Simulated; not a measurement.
# LaO14Ba2RuI2Zn2H2, PBE: a self-consistent calculation at fixed positions

Program: an electronic-structure code (development build), plane waves with its own PAW datasets. The cell is a stack of two films. It was generated, and needn't be a real material.

## Input

Lengths are in Å, energies in eV and positions fractional. Keys for the starting density, mixing and convergence are left out.

```yaml
crystal:
  lattice:
    - [6.194096, -0.062219, -0.106817]
    - [0.059658, -6.149885, 0.165269]
    - [-0.162993, -0.257832, 9.545888]
  atoms:
    - { symbol: La, position: [0.040953, 0.313476, 0.338246] }
    - { symbol: O, position: [0.75597, 0.582465, 0.30842] }
    - { symbol: O, position: [0.299082, 0.028904, 0.349578] }
    - { symbol: O, position: [0.306209, 0.561253, 0.352642] }
    - { symbol: O, position: [0.751757, 0.048072, 0.308349] }
    - { symbol: Ba, position: [0.543515, 0.308084, 0.10416] }
    - { symbol: Ba, position: [0.023003, 0.815303, 0.112699] }
    - { symbol: Ru, position: [0.532342, 0.805799, 0.324517] }
    - { symbol: O, position: [0.082265, 0.318979, 0.08412] }
    - { symbol: O, position: [0.502756, 0.807513, 0.133066] }
    - { symbol: I, position: [0.927083, 0.802335, 0.707934] }
    - { symbol: I, position: [0.430137, 0.145783, 0.890182] }
    - { symbol: Zn, position: [0.184362, 0.32802, 0.566255] }
    - { symbol: Zn, position: [0.683171, 0.328287, 0.565943] }
    - { symbol: O, position: [0.929886, 0.510835, 0.677405] }
    - { symbol: O, position: [0.437891, 0.332738, 0.732125] }
    - { symbol: O, position: [0.709994, 0.816137, 0.838234] }
    - { symbol: O, position: [0.220617, 0.977996, 0.506806] }
    - { symbol: O, position: [0.719054, 0.669666, 0.615658] }
    - { symbol: O, position: [0.214097, 0.148026, 0.765799] }
    - { symbol: O, position: [0.432233, 0.727521, 0.918517] }
    - { symbol: O, position: [0.933656, 0.126924, 0.523756] }
    - { symbol: H, position: [0.434447, 0.827896, 0.834496] }
    - { symbol: H, position: [0.931307, 0.972156, 0.520766] }
kpoints:
  mp_grid: { grid: [3, 3, 2], shift: [0.5, 0.5, 0.5] }
magnetization:
  spin_polarized: false
scf:
  occupations: { method: fermi_dirac }
  lower_state_search: "off"
hamiltonian:
  pseudopotentials: { kind: paw }
  xc: pbe
basis:
  ecutwfc: 420
```

## Result

- Free energy: -53638.2395 eV per cell, -2234.9266 eV per atom (its zero depends on the PAW datasets)
- Energy extrapolated to zero smearing: -53638.0048 eV per cell
- Valence electrons: 191
- k-points at the start of the run: 9
- Spin: not polarised

Electrons near each atom are the smooth valence density's integral over a sphere (radii in Å: La 1.40, O 0.95, Ba 1.40, Ru 1.40, I 1.40, Zn 1.40, H 0.66). The spheres may overlap, only waves up to 11 Å⁻¹ are summed, and the values aren't ionic charges.

| Atom | Electrons |
|---|---|
| La 1 | 8.62 |
| O 2 | 5.62 |
| O 3 | 5.61 |
| O 4 | 5.57 |
| O 5 | 5.59 |
| Ba 6 | 7.63 |
| Ba 7 | 7.30 |
| Ru 8 | 15.55 |
| O 9 | 5.47 |
| O 10 | 5.58 |
| I 11 | 16.16 |
| I 12 | 16.18 |
| Zn 13 | 11.50 |
| Zn 14 | 11.08 |
| O 15 | 5.74 |
| O 16 | 5.71 |
| O 17 | 5.64 |
| O 18 | 5.49 |
| O 19 | 5.78 |
| O 20 | 5.81 |
| O 21 | 5.68 |
| O 22 | 5.96 |
| H 23 | 1.06 |
| H 24 | 1.11 |

Long-wave Fourier components of the smooth valence density, as its integral over the cell times exp(-iG·r), in electrons:

| h k l | d, Å | Re | Im |
|---|---|---|---|
| 0 0 1 | 9.531 | -24.0 | 4.77 |
| 1 0 0 | 6.190 | -10.0 | -0.21 |
| 0 1 0 | 6.142 | 9.86 | -5.07 |
| 0 1 1 | 5.296 | 17.3 | 7.21 |
| 1 0 -1 | 5.277 | -19.6 | -17.1 |
| 1 0 1 | 5.110 | -22.7 | 1.97 |
| 0 1 -1 | 5.040 | -0.17 | 8.04 |
| 0 0 2 | 4.766 | -14.4 | 1.72 |
| 1 1 0 | 4.407 | -30.2 | -10.6 |
| 1 -1 0 | 4.315 | 18.5 | -3.71 |
| 1 -1 -1 | 4.027 | -39.7 | -26.1 |
| 1 1 1 | 4.022 | -29.1 | 2.84 |
| 1 1 -1 | 3.979 | 15.8 | 25.0 |
| 0 1 2 | 3.868 | -8.91 | -4.50 |

This state isn't known to be the ground state.
